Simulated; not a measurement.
# Mn8Ti3Nb, PBE: a self-consistent calculation at fixed positions

Program: an electronic-structure code (development build), plane waves with its own PAW datasets. The cell is a crystal's, with a point defect. It was generated, and needn't be a real material.

## Input

Lengths are in Å, energies in eV and positions fractional. Keys for the starting density, mixing and convergence are left out.

```yaml
crystal:
  lattice:
    - [2.381703, 4.053782, 0.034164]
    - [-2.354968, 4.038346, -0.094176]
    - [0.210749, -0.056896, 8.114176]
  atoms:
    - { symbol: Mn, position: [0.841235, 0.820325, 0.2567] }
    - { symbol: Mn, position: [0.160381, 0.672981, 0.76549] }
    - { symbol: Mn, position: [0.32989, 0.814888, 0.25587] }
    - { symbol: Mn, position: [0.17272, 0.174724, 0.75243] }
    - { symbol: Mn, position: [0.815946, 0.357748, 0.240263] }
    - { symbol: Mn, position: [0.648296, 0.192929, 0.748557] }
    - { symbol: Mn, position: [0.010364, 0.998492, 0.003001] }
    - { symbol: Mn, position: [0.002429, 0.032606, 0.498992] }
    - { symbol: Ti, position: [0.342503, 0.310243, 0.457113] }
    - { symbol: Nb, position: [0.647287, 0.684494, 0.911359] }
    - { symbol: Ti, position: [0.369777, 0.318016, 0.059137] }
    - { symbol: Ti, position: [0.665466, 0.688903, 0.568318] }
kpoints:
  mp_grid: { grid: [5, 5, 3], shift: [0.0, 0.0, 0.5] }
magnetization:
  spin_polarized: false
scf:
  occupations: { method: fermi_dirac }
  lower_state_search: "off"
hamiltonian:
  pseudopotentials: { kind: paw }
  xc: pbe
basis:
  ecutwfc: 420
```

## Result

- Free energy: -43244.1638 eV per cell, -3603.6803 eV per atom (its zero depends on the PAW datasets)
- Energy extrapolated to zero smearing: -43243.8944 eV per cell
- Valence electrons: 169
- k-points at the start of the run: 38
- Spin: not polarised

Electrons near each atom are the smooth valence density's integral over a sphere (radii in Å: Mn 1.40, Ti 1.40, Nb 1.40). The spheres may overlap, only waves up to 11 Å⁻¹ are summed, and the values aren't ionic charges.

| Atom | Electrons |
|---|---|
| Mn 1 | 15.12 |
| Mn 2 | 15.33 |
| Mn 3 | 15.17 |
| Mn 4 | 15.34 |
| Mn 5 | 15.17 |
| Mn 6 | 15.30 |
| Mn 7 | 15.13 |
| Mn 8 | 15.05 |
| Ti 9 | 11.02 |
| Nb 10 | 11.55 |
| Ti 11 | 11.03 |
| Ti 12 | 11.06 |

Long-wave Fourier components of the smooth valence density, as its integral over the cell times exp(-iG·r), in electrons:

| h k l | d, Å | Re | Im |
|---|---|---|---|
| 0 0 1 | 8.105 | 0.77 | 3.49 |
| 1 0 0 | 4.097 | 13.9 | -0.71 |
| 0 1 0 | 4.072 | 16.7 | -1.13 |
| 0 0 2 | 4.052 | -24.2 | 2.42 |
| 1 1 0 | 4.046 | 17.9 | -1.87 |
| 0 1 -1 | 3.719 | -12.3 | 1.37 |
| 1 0 1 | 3.715 | 10.0 | -3.23 |
| 1 1 -1 | 3.641 | 12.5 | 5.60 |
| 1 0 -1 | 3.601 | -10.5 | 0.95 |
| 1 1 1 | 3.599 | -4.75 | -0.52 |
| 0 1 1 | 3.563 | 9.68 | 2.15 |
| 0 1 -2 | 2.952 | 13.0 | -7.10 |
| 1 0 2 | 2.938 | 3.34 | -1.91 |
| 1 1 -2 | 2.884 | 0.46 | 0.27 |

This state isn't known to be the ground state.
